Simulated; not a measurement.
# AlLiSi, a composed functional: a self-consistent calculation at fixed positions

Program: an electronic-structure code (development build), plane waves with its own PAW datasets. The cell matches entry 8103924 of the Crystallography Open Database, at 0.979 times its volume per atom.

## Input

Lengths are in Å, energies in eV and positions fractional. Keys for the starting density, mixing and convergence are left out.

```yaml
crystal:
  lattice:
    - [0.0, 2.944594, 2.944594]
    - [2.944594, 0.0, 2.944594]
    - [2.944594, 2.944594, 0.0]
  atoms:
    - { symbol: Al, position: [0.0, 0.0, 0.0] }
    - { symbol: Li, position: [0.5, 0.5, 0.5] }
    - { symbol: Si, position: [0.25, 0.25, 0.25] }
kpoints:
  mp_grid: { grid: [5, 5, 5], shift: [0.0, 0.0, 0.0] }
magnetization:
  spin_polarized: false
scf:
  occupations: { method: fermi_dirac, width: 0.0214 }
  lower_state_search: "off"
hamiltonian:
  pseudopotentials: { kind: paw }
  xc:
    exchange: { pbe: { weight: 1.0, kappa: 0.727, mu: 0.2002 } }
    correlation: pbesol
basis:
  ecutwfc: 420
```

## Result

- Free energy: -1375.7610 eV per cell, -458.5870 eV per atom (its zero depends on the PAW datasets)
- Energy extrapolated to zero smearing: -1375.7610 eV per cell
- Valence electrons: 10
- k-points at the start of the run: 10
- Spin: not polarised

Electrons near each atom are the smooth valence density's integral over a sphere (radii in Å: Al 1.40, Li 1.40, Si 1.40). The spheres may overlap, only waves up to 11 Å⁻¹ are summed, and the values aren't ionic charges.

| Atom | Electrons |
|---|---|
| Al 1 | 2.13 |
| Li 2 | 2.94 |
| Si 3 | 3.50 |

Long-wave Fourier components of the smooth valence density, as its integral over the cell times exp(-iG·r), in electrons:

| h k l | d, Å | Re | Im |
|---|---|---|---|
| 1 1 1 | 3.400 | -1.20 | 1.57 |
| 0 0 1 | 3.400 | -1.20 | -1.57 |
| 0 1 0 | 3.400 | -1.20 | -1.57 |
| 1 0 0 | 3.400 | -1.20 | -1.57 |
| 0 1 1 | 2.945 | 1.22 | 0.00 |
| 1 0 1 | 2.945 | 1.22 | 0.00 |
| 1 1 0 | 2.945 | 1.22 | 0.00 |
| 1 1 2 | 2.082 | 1.49 | 0.00 |
| 1 2 1 | 2.082 | 1.49 | 0.00 |
| 1 -1 0 | 2.082 | 1.49 | 0.00 |
| 2 1 1 | 2.082 | 1.49 | 0.00 |
| 0 1 -1 | 2.082 | 1.49 | 0.00 |
| 1 0 -1 | 2.082 | 1.49 | 0.00 |
| 0 1 2 | 1.776 | -1.58 | -0.21 |

This state isn't known to be the ground state.
